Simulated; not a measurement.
# O4Li2Cr2, PBE: a self-consistent calculation at fixed positions

Program: an electronic-structure code (development build), plane waves with its own PAW datasets. The cell is a slab in vacuum. It was generated, and needn't be a real material.

## Input

Lengths are in Å, energies in eV and positions fractional. Keys for the starting density, mixing and convergence are left out.

```yaml
crystal:
  lattice:
    - [2.844457, 0.0, 0.0]
    - [0.253078, -5.718524, 0.0]
    - [0.0, 0.0, 14.759073]
  atoms:
    - { symbol: O, position: [0.29163, 0.363303, 0.065282] }
    - { symbol: O, position: [0.716181, 0.616198, 0.208535] }
    - { symbol: O, position: [0.202765, 0.860043, 0.071473] }
    - { symbol: O, position: [0.804346, 0.078027, 0.225968] }
    - { symbol: Li, position: [0.691215, 0.116628, 0.093729] }
    - { symbol: Li, position: [0.219076, 0.322748, 0.218335] }
    - { symbol: Cr, position: [0.752959, 0.626052, 0.078653] }
    - { symbol: Cr, position: [0.178867, 0.829463, 0.210731] }
kpoints:
  mp_grid: { grid: [6, 3, 1], shift: [0.5, 0.5, 0.0] }
magnetization:
  spin_polarized: false
scf:
  occupations: { method: fermi_dirac }
  lower_state_search: "off"
hamiltonian:
  pseudopotentials: { kind: paw }
  xc: pbe
basis:
  ecutwfc: 420
```

## Result

- Free energy: -9436.6553 eV per cell, -1179.5819 eV per atom (its zero depends on the PAW datasets)
- Energy extrapolated to zero smearing: -9436.5291 eV per cell
- Valence electrons: 58
- k-points at the start of the run: 9
- Spin: not polarised

Electrons near each atom are the smooth valence density's integral over a sphere (radii in Å: O 0.95, Li 1.40, Cr 1.40). The spheres may overlap, only waves up to 11 Å⁻¹ are summed, and the values aren't ionic charges.

| Atom | Electrons |
|---|---|
| O 1 | 5.60 |
| O 2 | 5.78 |
| O 3 | 5.69 |
| O 4 | 5.73 |
| Li 5 | 3.76 |
| Li 6 | 3.28 |
| Cr 7 | 14.04 |
| Cr 8 | 14.61 |

Long-wave Fourier components of the smooth valence density, as the integral over the cell of the density times exp(-iG·r), in electrons:

| h k l | d, Å | Re | Im |
|---|---|---|---|
| 0 0 1 | 14.759 | 31.7 | -40.8 |
| 0 0 2 | 7.380 | -8.61 | -33.7 |
| 0 1 0 | 5.718 | -1.22 | 16.5 |
| 0 1 1 | 5.332 | 7.16 | 6.22 |
| 0 1 -1 | 5.332 | -17.5 | 11.2 |
| 0 0 3 | 4.920 | -11.9 | -5.12 |
| 0 1 2 | 4.520 | 1.61 | -0.58 |
| 0 1 -2 | 4.520 | -19.5 | -7.41 |
| 0 1 3 | 3.729 | -2.72 | 4.07 |
| 0 1 -3 | 3.729 | -4.23 | -16.1 |
| 0 0 4 | 3.690 | 6.67 | -3.53 |
| 0 1 4 | 3.100 | 2.89 | 8.62 |
| 0 1 -4 | 3.100 | 6.63 | -7.05 |
| 0 0 5 | 2.952 | 3.66 | -21.9 |

This state isn't known to be the ground state. Spin polarisation was switched off, and a magnetic state may lie much lower.
